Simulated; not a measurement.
# KH2, PBE: a self-consistent calculation at fixed positions

Program: an electronic-structure code (development build), plane waves with its own PAW datasets. The cell is a crystal's, with a point defect. It was generated, and needn't be a real material.

## Input

Lengths are in Å, energies in eV and positions fractional. Keys for the starting density, mixing and convergence are left out.

```yaml
crystal:
  lattice:
    - [-2.875921, 5.743702, 2.878332]
    - [2.87527, 0.005517, 2.866647]
    - [2.886001, 2.879498, -0.005214]
  atoms:
    - { symbol: K, position: [0.995817, 0.028443, 0.89234] }
    - { symbol: H, position: [0.231083, 0.693656, 0.512182] }
    - { symbol: H, position: [0.765521, 0.194639, 0.511841] }
kpoints:
  mp_grid: { grid: [3, 5, 5], shift: [0.5, 0.5, 0.0] }
magnetization:
  spin_polarized: false
scf:
  occupations: { method: gaussian, width: 0.0346 }
  lower_state_search: "off"
hamiltonian:
  pseudopotentials: { kind: paw }
  xc: pbe
basis:
  ecutwfc: 420
```

## Result

- Free energy: -1566.7919 eV per cell, -522.2640 eV per atom (its zero depends on the PAW datasets)
- Energy extrapolated to zero smearing: -1566.7876 eV per cell
- Valence electrons: 11
- k-points at the start of the run: 38
- Spin: not polarised

Electrons near each atom are the smooth valence density's integral over a sphere (radii in Å: K 1.40, H 0.66). The spheres may overlap, only waves up to 11 Å⁻¹ are summed, and the values aren't ionic charges.

| Atom | Electrons |
|---|---|
| K 1 | 7.83 |
| H 2 | 0.52 |
| H 3 | 0.52 |

Long-wave Fourier components of the smooth valence density, as its integral over the cell times exp(-iG·r), in electrons:

| h k l | d, Å | Re | Im |
|---|---|---|---|
| 1 0 0 | 6.642 | 7.77 | 0.20 |
| 0 1 1 | 3.473 | 4.98 | 2.71 |
| 1 0 1 | 3.471 | 4.15 | 3.67 |
| 0 1 0 | 3.460 | 5.56 | -1.01 |
| 0 0 1 | 3.329 | 2.76 | 3.56 |
| 2 0 0 | 3.321 | 4.05 | 0.26 |
| 1 1 1 | 3.321 | 3.29 | 2.32 |
| 1 -1 0 | 3.312 | 3.94 | 1.62 |
| 1 -1 -1 | 2.881 | 5.64 | -2.57 |
| 2 0 1 | 2.874 | 4.95 | 3.17 |
| 1 1 0 | 2.872 | 6.06 | -0.27 |
| 1 0 -1 | 2.646 | 3.36 | -2.73 |
| 2 1 1 | 2.637 | 3.48 | 2.22 |
| 2 -1 0 | 2.634 | 4.02 | 1.12 |

This state isn't known to be the ground state.
